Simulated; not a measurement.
# CuO2Ca2Br2, PBE +U: a self-consistent calculation at fixed positions

Program: an electronic-structure code (development build), plane waves with its own PAW datasets. The cell is strained, with displaced atoms. It was generated, and needn't be a real material.

## Input

Lengths are in Å, energies in eV and positions fractional. Keys for the starting density, mixing and convergence are left out.

```yaml
crystal:
  lattice:
    - [0.01415, 3.777975, 0.035988]
    - [3.962666, 0.01415, -0.028334]
    - [2.051526, 1.815896, -8.55106]
  atoms:
    - { symbol: Cu, position: [0.922853, 0.061372, 0.997206], spin: 1.0 }
    - { symbol: O, position: [0.500037, 0.982964, 0.00062] }
    - { symbol: O, position: [0.015762, 0.466874, 0.006973] }
    - { symbol: Ca, position: [0.367102, 0.438846, 0.158568] }
    - { symbol: Ca, position: [0.566309, 0.578341, 0.819205] }
    - { symbol: Br, position: [0.190777, 0.167337, 0.672141] }
    - { symbol: Br, position: [0.826773, 0.840428, 0.332959] }
kpoints:
  mp_grid: { grid: [5, 5, 2], shift: [0.5, 0.5, 0.0] }
magnetization:
  spin_polarized: true
scf:
  occupations: { method: fermi_dirac }
  lower_state_search: "off"
hamiltonian:
  pseudopotentials: { kind: paw }
  xc: pbe
  hubbard:
    projectors: all-electron-ortho-atomic
    sites:
      - { l: d, u_eff: 6.86, site: 0 }
      - { l: p, u_eff: 0.0, site: 1 }
      - { l: p, u_eff: 0.0, site: 2 }
    v: [{ species: [Cu, O], l: [d, p], v: 0.54, r_cut: 1.947 }]
basis:
  ecutwfc: 420
```

## Result

- Free energy: -16964.8280 eV per cell, -2423.5469 eV per atom (its zero depends on the PAW datasets)
- Energy extrapolated to zero smearing: -16964.8272 eV per cell
- Valence electrons: 65
- k-points at the start of the run: 26
- Spin: collinear
- Total spin moment of the cell: about 1.0 μB

Electrons near each atom are the smooth valence density's integral over a sphere (radii in Å: Cu 1.40, O 0.95, Ca 1.40, Br 1.40). The spheres may overlap, only waves up to 11 Å⁻¹ are summed, and the values aren't ionic charges. The spin moments are the program's own, from other spheres that don't overlap.

| Atom | Electrons | Spin moment, μB |
|---|---|---|
| Cu 1 | 20.33 | 0.55 |
| O 2 | 5.86 | 0.15 |
| O 3 | 5.84 | 0.14 |
| Ca 4 | 8.73 | 0.00 |
| Ca 5 | 8.52 | 0.00 |
| Br 6 | 6.14 | 0.00 |
| Br 7 | 6.11 | 0.01 |

Long-wave Fourier components of the smooth valence density, as its integral over the cell times exp(-iG·r), in electrons:

| h k l | d, Å | Re | Im |
|---|---|---|---|
| 0 0 1 | 8.553 | 32.5 | 0.68 |
| 0 0 2 | 4.277 | 14.6 | -0.79 |
| 0 1 1 | 3.873 | 8.15 | -6.36 |
| 0 1 0 | 3.848 | 6.94 | -5.94 |
| 1 0 0 | 3.703 | 6.74 | 4.38 |
| 1 0 1 | 3.674 | 7.00 | 3.21 |
| 0 1 2 | 3.276 | 8.74 | -4.69 |
| 0 1 -1 | 3.232 | 6.34 | -6.39 |
| 1 0 -1 | 3.177 | 8.16 | 6.82 |
| 1 0 2 | 3.122 | 5.78 | 6.79 |
| 0 0 3 | 2.851 | 17.3 | -2.39 |
| 1 1 1 | 2.744 | 20.1 | 2.77 |
| 1 -1 0 | 2.724 | 15.0 | 14.9 |
| 1 1 0 | 2.616 | 7.73 | 1.40 |

This state isn't known to be the ground state.
